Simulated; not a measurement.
# Cu2As2O7, PBE +U: a self-consistent calculation at fixed positions

Program: an electronic-structure code (development build), plane waves with its own PAW datasets. The cell matches entry 4505378 of the Crystallography Open Database, at 0.966 times its volume per atom.

## Input

Lengths are in Å, energies in eV and positions fractional. Keys for the starting density, mixing and convergence are left out.

```yaml
crystal:
  lattice:
    - [3.50802136, 4.09065722, 0.0]
    - [3.50802136, -4.09065722, 0.0]
    - [1.66133748, 0.0, -4.5139108]
  atoms:
    - { symbol: Cu, position: [0.314, 0.686, 0.5], spin: 1.0 }
    - { symbol: Cu, position: [0.686, 0.314, 0.5], spin: -1.0 }
    - { symbol: As, position: [0.204, 0.204, 0.095] }
    - { symbol: As, position: [0.796, 0.796, 0.905] }
    - { symbol: O, position: [0.0, 0.0, 0.0] }
    - { symbol: O, position: [0.397, 0.397, 0.762] }
    - { symbol: O, position: [0.603, 0.603, 0.238] }
    - { symbol: O, position: [0.39, 0.06, 0.303] }
    - { symbol: O, position: [0.94, 0.61, 0.697] }
    - { symbol: O, position: [0.61, 0.94, 0.697] }
    - { symbol: O, position: [0.06, 0.39, 0.303] }
kpoints:
  mp_grid: { grid: [4, 4, 4], shift: [0.5, 0.5, 0.5] }
magnetization:
  spin_polarized: true
scf:
  occupations: { method: fermi_dirac }
  lower_state_search: "off"
hamiltonian:
  pseudopotentials: { kind: paw }
  xc: pbe
  hubbard:
    projectors: all-electron-ortho-atomic
    sites: [{ species: Cu, l: d, u: 4.1, j: 0.57 }]
basis:
  ecutwfc: 420
```

## Result

- Free energy: -26925.2763 eV per cell, -2447.7524 eV per atom (its zero depends on the PAW datasets)
- Energy extrapolated to zero smearing: -26925.2760 eV per cell
- Valence electrons: 110
- k-points at the start of the run: 20
- Spin: collinear
- Total spin moment of the cell: about 0.0 μB

Electrons near each atom are the smooth valence density's integral over a sphere (radii in Å: Cu 1.40, As 1.40, O 0.95). The spheres may overlap, only waves up to 11 Å⁻¹ are summed, and the values aren't ionic charges. The spin moments are the program's own, from other spheres that don't overlap.

| Atom | Electrons | Spin moment, μB |
|---|---|---|
| Cu 1 | 18.90 | 0.66 |
| Cu 2 | 18.90 | -0.66 |
| As 3 | 16.68 | 0.00 |
| As 4 | 16.68 | 0.00 |
| O 5 | 6.04 | 0.00 |
| O 6 | 5.82 | 0.00 |
| O 7 | 5.82 | 0.00 |
| O 8 | 5.73 | 0.07 |
| O 9 | 5.73 | 0.07 |
| O 10 | 5.73 | -0.07 |
| O 11 | 5.73 | -0.07 |

Long-wave Fourier components of the smooth valence density, as its integral over the cell times exp(-iG·r), in electrons:

| h k l | d, Å | Re | Im |
|---|---|---|---|
| 0 1 0 | 5.129 | -7.76 | 0.00 |
| 1 0 0 | 5.129 | -7.76 | 0.00 |
| 0 0 1 | 4.514 | -14.2 | 0.00 |
| 1 -1 0 | 4.091 | 6.07 | 0.00 |
| 0 1 1 | 3.958 | 5.90 | 0.00 |
| 1 0 1 | 3.958 | 5.90 | 0.00 |
| 1 1 0 | 3.292 | 1.89 | 0.00 |
| 1 1 1 | 3.247 | -53.9 | 0.00 |
| 1 -1 1 | 3.031 | 44.2 | 0.00 |
| 1 -1 -1 | 3.031 | 44.2 | 0.00 |
| 0 1 -1 | 3.011 | 33.0 | 0.00 |
| 1 0 -1 | 3.011 | 33.0 | 0.00 |
| 0 2 0 | 2.565 | -20.0 | 0.00 |
| 2 0 0 | 2.565 | -20.0 | 0.00 |

This state isn't known to be the ground state.
